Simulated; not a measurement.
# Zn4Br8Ge8La4Li4, a composed functional: a self-consistent calculation at fixed positions

Program: an electronic-structure code (development build), plane waves with its own PAW datasets. The cell is a stack of two films. It was generated, and needn't be a real material.

## Input

Lengths are in Å, energies in eV and positions fractional. Keys for the starting density, mixing and convergence are left out.

```yaml
crystal:
  lattice:
    - [7.375718, -0.014416, -0.111438]
    - [-0.596969, 3.928859, -0.061063]
    - [-0.384753, -0.451302, 25.435368]
  atoms:
    - { symbol: Zn, position: [0.722591, 0.941694, 0.056997] }
    - { symbol: Zn, position: [0.669024, 0.475102, 0.169043] }
    - { symbol: Zn, position: [0.572601, 0.881597, 0.288131] }
    - { symbol: Zn, position: [0.47504, 0.330971, 0.423137] }
    - { symbol: Br, position: [0.477955, 0.257284, 0.081252] }
    - { symbol: Br, position: [0.434439, 0.753582, 0.218874] }
    - { symbol: Br, position: [0.296942, 0.283196, 0.325481] }
    - { symbol: Br, position: [0.225228, 0.604281, 0.441757] }
    - { symbol: Br, position: [0.006694, 0.527893, 0.031038] }
    - { symbol: Br, position: [0.953069, 0.990803, 0.143791] }
    - { symbol: Br, position: [0.846122, 0.536327, 0.266737] }
    - { symbol: Br, position: [0.761451, 0.928376, 0.379907] }
    - { symbol: Ge, position: [0.475057, 0.371593, 0.532103] }
    - { symbol: Ge, position: [0.580237, 0.885053, 0.773042] }
    - { symbol: Ge, position: [0.943003, 0.275964, 0.689407] }
    - { symbol: Ge, position: [0.063186, 0.807215, 0.943206] }
    - { symbol: Ge, position: [0.407525, 0.357518, 0.829568] }
    - { symbol: Ge, position: [0.615393, 0.781421, 0.581748] }
    - { symbol: Ge, position: [0.884564, 0.350038, 0.888456] }
    - { symbol: Ge, position: [0.119339, 0.846932, 0.639942] }
    - { symbol: La, position: [0.409671, 0.315659, 0.675058] }
    - { symbol: La, position: [0.609907, 0.919692, 0.923988] }
    - { symbol: La, position: [0.897084, 0.356633, 0.56056] }
    - { symbol: La, position: [0.116513, 0.838344, 0.803547] }
    - { symbol: Li, position: [0.739624, 0.310555, 0.776508] }
    - { symbol: Li, position: [0.217221, 0.842978, 0.551741] }
    - { symbol: Li, position: [0.186743, 0.302781, 0.93051] }
    - { symbol: Li, position: [0.756766, 0.872766, 0.68631] }
kpoints:
  mp_grid: { grid: [3, 5, 1], shift: [0.0, 0.0, 0.5] }
magnetization:
  spin_polarized: false
scf:
  occupations: { method: fermi_dirac }
  lower_state_search: "off"
hamiltonian:
  pseudopotentials: { kind: paw }
  xc:
    exchange: { pbe: { weight: 1.0, kappa: 0.736, mu: 0.125 } }
    correlation: pbe
basis:
  ecutwfc: 420
```

## Result

- Free energy: -94351.3140 eV per cell, -3369.6898 eV per atom (its zero depends on the PAW datasets)
- Energy extrapolated to zero smearing: -94351.1344 eV per cell
- Valence electrons: 272
- k-points at the start of the run: 8
- Spin: not polarised

Electrons near each atom are the smooth valence density's integral over a sphere (radii in Å: Zn 1.40, Br 1.40, Ge 1.40, La 1.40, Li 1.40). The spheres may overlap, only waves up to 11 Å⁻¹ are summed, and the values aren't ionic charges.

| Atom | Electrons |
|---|---|
| Zn 1 | 10.99 |
| Zn 2 | 10.83 |
| Zn 3 | 11.38 |
| Zn 4 | 10.93 |
| Br 5 | 6.03 |
| Br 6 | 6.34 |
| Br 7 | 5.99 |
| Br 8 | 6.07 |
| Br 9 | 6.02 |
| Br 10 | 5.96 |
| Br 11 | 6.00 |
| Br 12 | 5.97 |
| Ge 13 | 13.02 |
| Ge 14 | 12.93 |
| Ge 15 | 12.92 |
| Ge 16 | 12.95 |
| Ge 17 | 12.85 |
| Ge 18 | 13.20 |
| Ge 19 | 13.05 |
| Ge 20 | 13.02 |
| La 21 | 8.19 |
| La 22 | 8.22 |
| La 23 | 8.26 |
| La 24 | 8.18 |
| Li 25 | 3.41 |
| Li 26 | 2.79 |
| Li 27 | 3.24 |
| Li 28 | 3.37 |

Long-wave Fourier components of the smooth valence density, as its integral over the cell times exp(-iG·r), in electrons:

| h k l | d, Å | Re | Im |
|---|---|---|---|
| 0 0 1 | 25.415 | -3.38 | 40.8 |
| 0 0 2 | 12.707 | -6.26 | -5.23 |
| 0 0 3 | 8.472 | -1.71 | 21.8 |
| 1 0 0 | 7.287 | -25.2 | 26.8 |
| 1 0 -1 | 7.071 | 12.2 | -4.60 |
| 1 0 1 | 6.940 | 39.1 | 36.3 |
| 1 0 -2 | 6.420 | -6.27 | 3.66 |
| 0 0 4 | 6.354 | -16.6 | -8.30 |
| 1 0 2 | 6.227 | 25.7 | -10.9 |
| 1 0 -3 | 5.623 | 34.4 | -16.0 |
| 1 0 3 | 5.430 | 27.3 | 10.7 |
| 0 0 5 | 5.083 | -2.09 | -0.90 |
| 1 0 -4 | 4.875 | -27.1 | -34.3 |
| 1 0 4 | 4.707 | -6.72 | 35.2 |

This state isn't known to be the ground state.
